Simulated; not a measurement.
# Na5S5, a composed functional: a self-consistent calculation at fixed positions

Program: an electronic-structure code (development build), plane waves with its own PAW datasets. The cell is a slab in vacuum. It was generated, and needn't be a real material.

## Input

Lengths are in Å, energies in eV and positions fractional. Keys for the starting density, mixing and convergence are left out.

```yaml
crystal:
  lattice:
    - [3.899097, 0.0, 0.0]
    - [1.452868, 3.539169, 0.0]
    - [0.0, 0.0, 25.489142]
  atoms:
    - { symbol: Na, position: [0.183845, 0.21681, 0.103631] }
    - { symbol: Na, position: [0.470382, 0.404881, 0.243383] }
    - { symbol: Na, position: [0.841582, 0.635611, 0.36491] }
    - { symbol: Na, position: [0.091763, 0.852636, 0.513138] }
    - { symbol: Na, position: [0.394926, 0.103535, 0.646019] }
    - { symbol: S, position: [0.566072, 0.564267, 0.029214] }
    - { symbol: S, position: [0.900237, 0.785543, 0.170808] }
    - { symbol: S, position: [0.206279, 0.057061, 0.302131] }
    - { symbol: S, position: [0.444585, 0.233853, 0.441426] }
    - { symbol: S, position: [0.80351, 0.466736, 0.57299] }
kpoints:
  mp_grid: { grid: [5, 5, 1], shift: [0.5, 0.5, 0.0] }
magnetization:
  spin_polarized: false
scf:
  occupations: { method: fermi_dirac }
  lower_state_search: "off"
hamiltonian:
  pseudopotentials: { kind: paw }
  xc: { exchange: r2scan, correlation: pbesol }
basis:
  ecutwfc: 500
```

## Result

- Free energy: -11997.5277 eV per cell, -1199.7528 eV per atom (its zero depends on the PAW datasets)
- Energy extrapolated to zero smearing: -11997.2683 eV per cell
- Valence electrons: 75
- k-points at the start of the run: 13
- Spin: not polarised

Electrons near each atom are the smooth valence density's integral over a sphere (radii in Å: Na 1.40, S 1.32). The spheres may overlap, only waves up to 11 Å⁻¹ are summed, and the values aren't ionic charges.

| Atom | Electrons |
|---|---|
| Na 1 | 8.25 |
| Na 2 | 8.35 |
| Na 3 | 8.25 |
| Na 4 | 8.30 |
| Na 5 | 8.17 |
| S 6 | 4.85 |
| S 7 | 5.04 |
| S 8 | 5.14 |
| S 9 | 5.00 |
| S 10 | 5.14 |

Long-wave Fourier components of the smooth valence density, as its integral over the cell times exp(-iG·r), in electrons:

| h k l | d, Å | Re | Im |
|---|---|---|---|
| 0 0 1 | 25.489 | -16.9 | -24.7 |
| 0 0 2 | 12.745 | 4.54 | -14.4 |
| 0 0 3 | 8.496 | 2.58 | 2.56 |
| 0 0 4 | 6.372 | -4.18 | -7.12 |
| 0 0 5 | 5.098 | -3.33 | -4.93 |
| 0 0 6 | 4.248 | 3.05 | -0.30 |
| 0 0 7 | 3.641 | -12.0 | 10.2 |
| 1 0 0 | 3.607 | -1.24 | -7.90 |
| 1 0 1 | 3.571 | -3.19 | -3.86 |
| 1 0 -1 | 3.571 | -3.09 | 1.47 |
| 0 1 0 | 3.539 | -1.35 | -4.85 |
| 0 1 1 | 3.506 | -4.74 | 3.25 |
| 0 1 -1 | 3.506 | -4.43 | -13.9 |
| 1 0 2 | 3.471 | -1.70 | 2.36 |

This state isn't known to be the ground state.
